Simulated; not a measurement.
# K2NaF6Mo, PBE: a self-consistent calculation at fixed positions

Program: an electronic-structure code (development build), plane waves with its own PAW datasets. The cell is strained, with displaced atoms. It was generated, and needn't be a real material.

## Input

Lengths are in Å, energies in eV and positions fractional. Keys for the starting density, mixing and convergence are left out.

```yaml
crystal:
  lattice:
    - [-0.025234, 4.382906, 4.437343]
    - [4.162425, 0.072381, 4.339728]
    - [4.132439, 4.255305, 0.102367]
  atoms:
    - { symbol: K, position: [0.277463, 0.268341, 0.205928] }
    - { symbol: K, position: [0.715154, 0.734992, 0.783973] }
    - { symbol: Na, position: [0.474719, 0.495102, 0.512955] }
    - { symbol: F, position: [0.737212, 0.233068, 0.260285] }
    - { symbol: F, position: [0.257018, 0.750757, 0.263215] }
    - { symbol: F, position: [0.211678, 0.753237, 0.769576] }
    - { symbol: F, position: [0.740681, 0.227004, 0.769228] }
    - { symbol: F, position: [0.219437, 0.267941, 0.765854] }
    - { symbol: F, position: [0.781193, 0.747703, 0.249264] }
    - { symbol: Mo, position: [0.012873, 0.001446, 0.996066] }
kpoints:
  mp_grid: { grid: [4, 4, 4], shift: [0.0, 0.5, 0.5] }
magnetization:
  spin_polarized: false
scf:
  occupations: { method: fermi_dirac }
  lower_state_search: "off"
hamiltonian:
  pseudopotentials: { kind: paw }
  xc: pbe
basis:
  ecutwfc: 420
```

## Result

- Free energy: -14376.0075 eV per cell, -1437.6008 eV per atom (its zero depends on the PAW datasets)
- Energy extrapolated to zero smearing: -14375.8096 eV per cell
- Valence electrons: 83
- k-points at the start of the run: 32
- Spin: not polarised

Electrons near each atom are the smooth valence density's integral over a sphere (radii in Å: K 1.40, Na 1.40, F 0.96, Mo 1.40). The spheres may overlap, only waves up to 11 Å⁻¹ are summed, and the values aren't ionic charges.

| Atom | Electrons |
|---|---|
| K 1 | 7.82 |
| K 2 | 7.81 |
| Na 3 | 8.79 |
| F 4 | 6.71 |
| F 5 | 6.70 |
| F 6 | 6.73 |
| F 7 | 6.69 |
| F 8 | 6.72 |
| F 9 | 6.69 |
| Mo 10 | 12.67 |

Long-wave Fourier components of the smooth valence density, as the integral over the cell of the density times exp(-iG·r), in electrons:

| h k l | d, Å | Re | Im |
|---|---|---|---|
| 1 0 0 | 5.010 | 3.24 | -1.97 |
| 1 1 1 | 4.970 | 3.54 | -1.56 |
| 0 1 0 | 4.865 | 2.43 | -0.17 |
| 0 0 1 | 4.818 | 7.51 | 0.85 |
| 1 1 0 | 4.334 | 17.4 | 4.54 |
| 1 0 1 | 4.279 | 17.0 | 0.72 |
| 0 1 1 | 4.160 | 17.2 | -1.46 |
| 2 1 1 | 3.118 | 13.4 | 5.61 |
| 1 2 1 | 3.003 | 13.3 | 1.13 |
| 1 -1 0 | 3.002 | 13.1 | 0.55 |
| 1 0 -1 | 2.999 | 12.9 | -1.37 |
| 0 1 -1 | 2.977 | 12.7 | -0.27 |
| 1 1 2 | 2.963 | 13.1 | 0.23 |
| 2 1 0 | 2.636 | 0.74 | -2.78 |

This state isn't known to be the ground state.
